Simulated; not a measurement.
# Ca3Ti3O9, PBE: a self-consistent calculation at fixed positions

Program: an electronic-structure code (development build), plane waves with its own PAW datasets. The cell is a slab in vacuum. It was generated, and needn't be a real material.

## Input

Lengths are in Å, energies in eV and positions fractional. Keys for the starting density, mixing and convergence are left out.

```yaml
crystal:
  lattice:
    - [3.897281, 0.0, 0.0]
    - [-0.009397, -3.886268, 0.0]
    - [0.0, 0.0, 26.72317756]
  atoms:
    - { symbol: Ca, position: [0.981824, 0.01123, 0.31994802] }
    - { symbol: Ca, position: [0.91813, 0.042313, 0.46108735] }
    - { symbol: Ca, position: [0.879662, 0.078794, 0.60364008] }
    - { symbol: Ti, position: [0.465093, 0.490172, 0.39013878], spin: 1.0 }
    - { symbol: Ti, position: [0.438118, 0.57509, 0.53287432], spin: 1.0 }
    - { symbol: Ti, position: [0.337585, 0.557511, 0.67784338], spin: 1.0 }
    - { symbol: O, position: [0.505314, 0.448125, 0.31807595] }
    - { symbol: O, position: [0.430252, 0.555531, 0.46233208] }
    - { symbol: O, position: [0.325416, 0.582459, 0.60030225] }
    - { symbol: O, position: [0.456964, 0.004205, 0.38734272] }
    - { symbol: O, position: [0.429006, 0.030586, 0.53092081] }
    - { symbol: O, position: [0.396243, 0.110242, 0.68192405] }
    - { symbol: O, position: [0.955825, 0.524952, 0.38905775] }
    - { symbol: O, position: [0.89166, 0.555408, 0.52626763] }
    - { symbol: O, position: [0.861439, 0.620105, 0.6756971] }
kpoints:
  mp_grid: { grid: [5, 5, 1], shift: [0.0, 0.0, 0.0] }
magnetization:
  spin_polarized: true
scf:
  occupations: { method: fermi_dirac }
hamiltonian:
  pseudopotentials: { kind: paw }
  xc: pbe
efield:
  axis: 3
  dipole_correction: true
  amplitude: -0.277
basis:
  ecutwfc: 420
```

## Result

- Free energy: -18077.0731 eV per cell, -1205.1382 eV per atom (its zero depends on the PAW datasets)
- Energy extrapolated to zero smearing: -18077.0714 eV per cell
- Valence electrons: 120
- k-points at the start of the run: 13
- Spin: collinear, with every site's spin moment under 0.01 μB

Electrons near each atom are the smooth valence density's integral over a sphere (radii in Å: Ca 1.40, Ti 1.40, O 0.95). The spheres may overlap, only waves up to 11 Å⁻¹ are summed, and the values aren't ionic charges.

| Atom | Electrons |
|---|---|
| Ca 1 | 8.32 |
| Ca 2 | 8.37 |
| Ca 3 | 8.34 |
| Ti 4 | 12.16 |
| Ti 5 | 12.80 |
| Ti 6 | 11.83 |
| O 7 | 5.61 |
| O 8 | 5.75 |
| O 9 | 5.72 |
| O 10 | 5.74 |
| O 11 | 5.77 |
| O 12 | 5.70 |
| O 13 | 5.73 |
| O 14 | 5.76 |
| O 15 | 5.68 |

Long-wave Fourier components of the smooth valence density, as its integral over the cell times exp(-iG·r), in electrons:

| h k l | d, Å | Re | Im |
|---|---|---|---|
| 0 0 1 | 26.723 | -87.0 | 2.11 |
| 0 0 2 | 13.362 | 19.4 | 0.13 |
| 0 0 3 | 8.908 | 23.0 | -4.41 |
| 0 0 4 | 6.681 | -16.2 | 3.67 |
| 0 0 5 | 5.345 | -11.1 | 5.23 |
| 0 0 6 | 4.454 | 19.0 | -16.4 |
| 1 0 0 | 3.897 | -16.9 | -8.21 |
| 0 1 0 | 3.886 | -18.7 | 5.13 |
| 1 0 1 | 3.857 | 19.1 | 3.67 |
| 1 0 -1 | 3.857 | 6.86 | 5.77 |
| 0 1 1 | 3.846 | 8.67 | -8.54 |
| 0 1 -1 | 3.846 | 18.9 | -1.08 |
| 0 0 7 | 3.818 | -2.35 | 20.1 |
| 1 0 2 | 3.741 | -10.2 | 0.59 |

This state isn't known to be the ground state.
